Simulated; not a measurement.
# F6In2, BLYP: a self-consistent calculation at fixed positions

Program: an electronic-structure code (development build), plane waves with its own PAW datasets. The cell is strained, with displaced atoms. It was generated, and needn't be a real material.

## Input

Lengths are in Å, energies in eV and positions fractional. Keys for the starting density, mixing and convergence are left out.

```yaml
crystal:
  lattice:
    - [1.397778, -4.3122, 0.046233]
    - [-0.031843, 2.407495, -4.046676]
    - [6.010887, 4.270176, -0.010709]
  atoms:
    - { symbol: F, position: [0.827783, 0.792231, 0.738282] }
    - { symbol: F, position: [0.346751, 0.364491, 0.758491] }
    - { symbol: F, position: [0.615276, 0.108219, 0.755481] }
    - { symbol: F, position: [0.160287, 0.269429, 0.255665] }
    - { symbol: F, position: [0.762923, 0.61855, 0.241297] }
    - { symbol: F, position: [0.352792, 0.834236, 0.303966] }
    - { symbol: In, position: [0.039277, 0.086965, 0.010848] }
    - { symbol: In, position: [0.531395, 0.469404, 0.485028] }
kpoints:
  mp_grid: { grid: [5, 5, 3], shift: [0.0, 0.5, 0.5] }
magnetization:
  spin_polarized: false
scf:
  occupations: { method: fermi_dirac, width: 0.0814 }
  lower_state_search: "off"
hamiltonian:
  pseudopotentials: { kind: paw }
  xc: blyp
basis:
  ecutwfc: 420
```

## Result

- Free energy: -16089.8003 eV per cell, -2011.2250 eV per atom (its zero depends on the PAW datasets)
- Energy extrapolated to zero smearing: -16089.7830 eV per cell
- Valence electrons: 68
- k-points at the start of the run: 38
- Spin: not polarised

Electrons near each atom are the smooth valence density's integral over a sphere (radii in Å: F 0.96, In 1.40). The spheres may overlap, only waves up to 11 Å⁻¹ are summed, and the values aren't ionic charges.

| Atom | Electrons |
|---|---|
| F 1 | 6.60 |
| F 2 | 6.63 |
| F 3 | 6.63 |
| F 4 | 6.73 |
| F 5 | 6.67 |
| F 6 | 6.66 |
| In 7 | 11.07 |
| In 8 | 11.23 |

Long-wave Fourier components of the smooth valence density, as its integral over the cell times exp(-iG·r), in electrons:

| h k l | d, Å | Re | Im |
|---|---|---|---|
| 0 0 1 | 6.929 | -2.05 | -1.40 |
| 0 1 0 | 4.024 | -0.94 | -5.47 |
| 1 -1 -1 | 3.907 | 2.06 | 3.60 |
| 1 0 0 | 3.865 | -5.22 | 0.06 |
| 0 1 1 | 3.774 | 19.6 | -0.09 |
| 1 -1 0 | 3.754 | 24.5 | -1.34 |
| 1 0 -1 | 3.679 | 25.1 | 2.91 |
| 0 0 2 | 3.465 | -17.9 | 4.11 |
| 0 1 -1 | 3.245 | 8.22 | -9.23 |
| 1 0 1 | 3.136 | 8.11 | -6.64 |
| 1 -1 -2 | 3.136 | 6.06 | 3.94 |
| 1 -1 1 | 2.910 | 1.83 | 6.08 |
| 0 1 2 | 2.883 | -1.39 | -5.07 |
| 1 0 -2 | 2.857 | -0.30 | 3.48 |

This state isn't known to be the ground state.
